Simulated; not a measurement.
# K2Cu2S8Ho4, a composed functional: a self-consistent calculation at fixed positions

Program: an electronic-structure code (development build), plane waves with its own PAW datasets. The cell matches entry 1533263 of the Crystallography Open Database, at 0.999 times its volume per atom.

## Input

Lengths are in Å, energies in eV and positions fractional. Keys for the starting density, mixing and convergence are left out.

```yaml
crystal:
  lattice:
    - [3.936603, 0.0, 0.0]
    - [1.968301, -6.664473, 0.0]
    - [0.0, 0.0, -13.644549]
  atoms:
    - { symbol: K, position: [0.10995, 0.7801, 0.75] }
    - { symbol: K, position: [0.89005, 0.2199, 0.25] }
    - { symbol: Cu, position: [0.8373, 0.3254, 0.75] }
    - { symbol: Cu, position: [0.1627, 0.6746, 0.25] }
    - { symbol: S, position: [0.26409, 0.47182, 0.38983] }
    - { symbol: S, position: [0.73591, 0.52818, 0.88983] }
    - { symbol: S, position: [0.73591, 0.52818, 0.61017] }
    - { symbol: S, position: [0.26409, 0.47182, 0.11017] }
    - { symbol: Ho, position: [0.3659, 0.2682, 0.93681] }
    - { symbol: Ho, position: [0.6341, 0.7318, 0.43681] }
    - { symbol: Ho, position: [0.6341, 0.7318, 0.06319] }
    - { symbol: Ho, position: [0.3659, 0.2682, 0.56319] }
    - { symbol: S, position: [0.43255, 0.1349, 0.75] }
    - { symbol: S, position: [0.56745, 0.8651, 0.25] }
    - { symbol: S, position: [0.0, 0.0, 0.0] }
    - { symbol: S, position: [0.0, 0.0, 0.5] }
kpoints:
  mp_grid: { grid: [5, 3, 2], shift: [0.5, 0.0, 0.5] }
magnetization:
  spin_polarized: false
scf:
  occupations: { method: cold, width: 0.0913 }
  lower_state_search: "off"
hamiltonian:
  pseudopotentials: { kind: paw }
  xc: { exchange: { pbe: 0.59, rpw86: 0.41 }, correlation: pbe }
basis:
  ecutwfc: 420
```

## Result

- Free energy: -69026.7620 eV per cell, -4314.1726 eV per atom (its zero depends on the PAW datasets)
- Energy extrapolated to zero smearing: -69026.7768 eV per cell
- Valence electrons: 188
- k-points at the start of the run: 8
- Spin: not polarised

Electrons near each atom are the smooth valence density's integral over a sphere (radii in Å: K 1.40, Cu 1.40, S 1.32, Ho 1.40). The spheres may overlap, only waves up to 11 Å⁻¹ are summed, and the values aren't ionic charges.

| Atom | Electrons |
|---|---|
| K 1 | 7.86 |
| K 2 | 7.86 |
| Cu 3 | 18.71 |
| Cu 4 | 18.71 |
| S 5 | 5.44 |
| S 6 | 5.44 |
| S 7 | 5.44 |
| S 8 | 5.44 |
| Ho 9 | 18.97 |
| Ho 10 | 18.97 |
| Ho 11 | 18.97 |
| Ho 12 | 18.97 |
| S 13 | 5.45 |
| S 14 | 5.45 |
| S 15 | 5.35 |
| S 16 | 5.35 |

Long-wave Fourier components of the smooth valence density, as its integral over the cell times exp(-iG·r), in electrons:

| h k l | d, Å | Re | Im |
|---|---|---|---|
| 0 0 2 | 6.822 | 5.43 | 0.00 |
| 0 1 0 | 6.665 | -25.1 | 0.00 |
| 0 1 1 | 5.988 | 49.9 | 0.00 |
| 0 1 -1 | 5.988 | -49.9 | 0.00 |
| 0 1 2 | 4.767 | 7.11 | 0.00 |
| 0 1 -2 | 4.767 | 7.11 | 0.00 |
| 1 0 0 | 3.775 | -15.9 | 0.00 |
| 1 1 0 | 3.775 | -15.9 | 0.00 |
| 0 1 3 | 3.757 | 32.9 | 0.00 |
| 0 1 -3 | 3.757 | -32.9 | 0.00 |
| 1 0 1 | 3.639 | -7.72 | 0.00 |
| 1 0 -1 | 3.639 | 7.72 | 0.00 |
| 1 1 1 | 3.639 | 7.72 | 0.00 |
| 1 1 -1 | 3.639 | -7.72 | 0.00 |

This state isn't known to be the ground state.
